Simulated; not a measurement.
# Cu4GdV2, a composed functional +U: a self-consistent calculation at fixed positions

Program: an electronic-structure code (development build), plane waves with its own PAW datasets. The cell is a known structure type with other elements put in, at an estimated volume. It was generated, and needn't be a real material.

## Input

Lengths are in Å, energies in eV and positions fractional. Keys for the starting density, mixing and convergence are left out.

```yaml
crystal:
  lattice:
    - [3.94025, 0.0, 0.0]
    - [-1.970125, 3.412362, 0.0]
    - [-1.970125, 1.137454, 7.270105]
  atoms:
    - { symbol: Cu, position: [0.4378, 0.5622, 0.3134] }
    - { symbol: Cu, position: [0.5622, 0.4378, 0.6866] }
    - { symbol: Cu, position: [0.1435, 0.8565, 0.4305] }
    - { symbol: Cu, position: [0.8565, 0.1435, 0.5695] }
    - { symbol: Gd, position: [0.0, 0.0, 0.0] }
    - { symbol: V, position: [0.2493, 0.7507, 0.7479] }
    - { symbol: V, position: [0.7507, 0.2493, 0.2521] }
kpoints:
  mp_grid: { grid: [5, 5, 3], shift: [0.0, 0.0, 0.0] }
magnetization:
  spin_polarized: false
scf:
  occupations: { method: fermi_dirac }
hamiltonian:
  pseudopotentials: { kind: paw }
  xc:
    exchange: { pbe: { weight: 1.0, kappa: 1.036, mu: 0.2403 } }
    correlation: lda
  hubbard:
    projectors: atomic
    sites:
      - { species: Cu, l: d, u: 4.99, j: 0.61 }
      - { species: Gd, l: f, u: 7.63, j: 0.6 }
      - { species: V, l: d, u: 5.12, j: 0.63 }
basis:
  ecutwfc: 420
```

## Result

- Free energy: -41977.1792 eV per cell, -5996.7399 eV per atom (its zero depends on the PAW datasets)
- Energy extrapolated to zero smearing: -41977.1340 eV per cell
- Valence electrons: 120
- k-points at the start of the run: 38 (the crystal's symmetry wasn't imposed)
- Spin: not polarised

Electrons near each atom are the smooth valence density's integral over a sphere (radii in Å: Cu 1.40, Gd 1.40, V 1.40). The spheres may overlap, only waves up to 11 Å⁻¹ are summed, and the values aren't ionic charges.

| Atom | Electrons |
|---|---|
| Cu 1 | 19.15 |
| Cu 2 | 19.15 |
| Cu 3 | 19.14 |
| Cu 4 | 19.14 |
| Gd 5 | 16.13 |
| V 6 | 12.50 |
| V 7 | 12.50 |

Eigenvalues of the Hubbard occupation matrices (for one spin):

- Cu 1 3d: 0.98 0.98 0.99 0.99 0.99
- Cu 2 3d: 0.98 0.98 0.99 0.99 0.99
- Cu 3 3d: 0.99 0.99 0.99 0.99 0.99
- Cu 4 3d: 0.99 0.99 0.99 0.99 0.99
- Gd 5 4f: 0.00 0.01 0.01 0.99 0.99 0.99 0.99
- V 6 3d: 0.13 0.13 0.60 0.63 0.88
- V 7 3d: 0.13 0.13 0.60 0.63 0.88

Long-wave Fourier components of the smooth valence density, as its integral over the cell times exp(-iG·r), in electrons:

| h k l | d, Å | Re | Im |
|---|---|---|---|
| 0 0 1 | 7.270 | -31.0 | 0.00 |
| 0 0 2 | 3.635 | -8.61 | 0.00 |
| 0 1 0 | 3.371 | 2.42 | 0.00 |
| 1 0 0 | 3.371 | 2.42 | 0.00 |
| 1 -1 -1 | 3.371 | 2.42 | 0.00 |
| 0 1 1 | 3.257 | 8.15 | 0.00 |
| 1 0 -1 | 3.257 | 8.15 | 0.00 |
| 1 -1 0 | 3.257 | 8.16 | 0.00 |
| 0 1 -1 | 2.893 | 1.05 | 0.00 |
| 1 0 1 | 2.893 | 1.05 | 0.00 |
| 1 -1 -2 | 2.893 | 1.04 | 0.00 |
| 0 1 2 | 2.688 | 14.8 | 0.00 |
| 1 0 -2 | 2.688 | 14.8 | 0.00 |
| 1 -1 1 | 2.688 | 14.8 | 0.00 |

This state isn't known to be the ground state.
